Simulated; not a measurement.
# Mg5W, PBE: a self-consistent calculation at fixed positions

Program: an electronic-structure code (development build), plane waves with its own PAW datasets. The cell is a known structure type with other elements put in, then strained and with its atoms displaced. It was generated, and needn't be a real material.

## Input

Lengths are in Å, energies in eV and positions fractional. Keys for the starting density, mixing and convergence are left out.

```yaml
crystal:
  lattice:
    - [5.25101, -0.023649, -0.002339]
    - [-2.645986, 4.540355, 0.014768]
    - [-0.001921, 0.012896, 4.300295]
  atoms:
    - { symbol: Mg, position: [0.464592, 0.98034, 0.494868] }
    - { symbol: Mg, position: [0.472428, 0.524332, 0.487979] }
    - { symbol: Mg, position: [0.990696, 0.488445, 0.491454] }
    - { symbol: W, position: [0.989269, 0.998603, 0.970493] }
    - { symbol: Mg, position: [0.371025, 0.685223, 0.993502] }
    - { symbol: Mg, position: [0.669428, 0.330468, 0.953719] }
kpoints:
  mp_grid: { grid: [4, 4, 4], shift: [0.0, 0.0, 0.0] }
magnetization:
  spin_polarized: false
scf:
  occupations: { method: fermi_dirac }
  lower_state_search: "off"
hamiltonian:
  pseudopotentials: { kind: paw }
  xc: pbe
basis:
  ecutwfc: 420
```

## Result

- Free energy: -19997.0338 eV per cell, -3332.8390 eV per atom (its zero depends on the PAW datasets)
- Energy extrapolated to zero smearing: -19996.9655 eV per cell
- Valence electrons: 64
- k-points at the start of the run: 36
- Spin: not polarised

Electrons near each atom are the smooth valence density's integral over a sphere (radii in Å: Mg 1.40, W 1.40). The spheres may overlap, only waves up to 11 Å⁻¹ are summed, and the values aren't ionic charges.

| Atom | Electrons |
|---|---|
| Mg 1 | 9.40 |
| Mg 2 | 9.39 |
| Mg 3 | 9.34 |
| W 4 | 12.00 |
| Mg 5 | 9.46 |
| Mg 6 | 9.33 |

Long-wave Fourier components of the smooth valence density, as its integral over the cell times exp(-iG·r), in electrons:

| h k l | d, Å | Re | Im |
|---|---|---|---|
| 1 -1 0 | 4.561 | -6.12 | 3.23 |
| 0 1 0 | 4.528 | -5.28 | 2.18 |
| 1 0 0 | 4.525 | -7.52 | -0.84 |
| 0 0 1 | 4.300 | 1.38 | 3.27 |
| 1 -1 -1 | 3.135 | 6.99 | -0.78 |
| 0 1 1 | 3.128 | 10.1 | 0.14 |
| 1 -1 1 | 3.123 | 10.1 | -0.21 |
| 1 0 1 | 3.121 | 4.20 | 4.35 |
| 1 0 -1 | 3.114 | 7.85 | 3.22 |
| 0 1 -1 | 3.109 | 6.75 | -1.82 |
| 1 -2 0 | 2.627 | 13.4 | -3.55 |
| 2 -1 0 | 2.625 | 12.7 | -3.28 |
| 1 1 0 | 2.607 | 12.6 | -4.81 |
| 2 -2 0 | 2.280 | 14.9 | 6.39 |

This state isn't known to be the ground state.
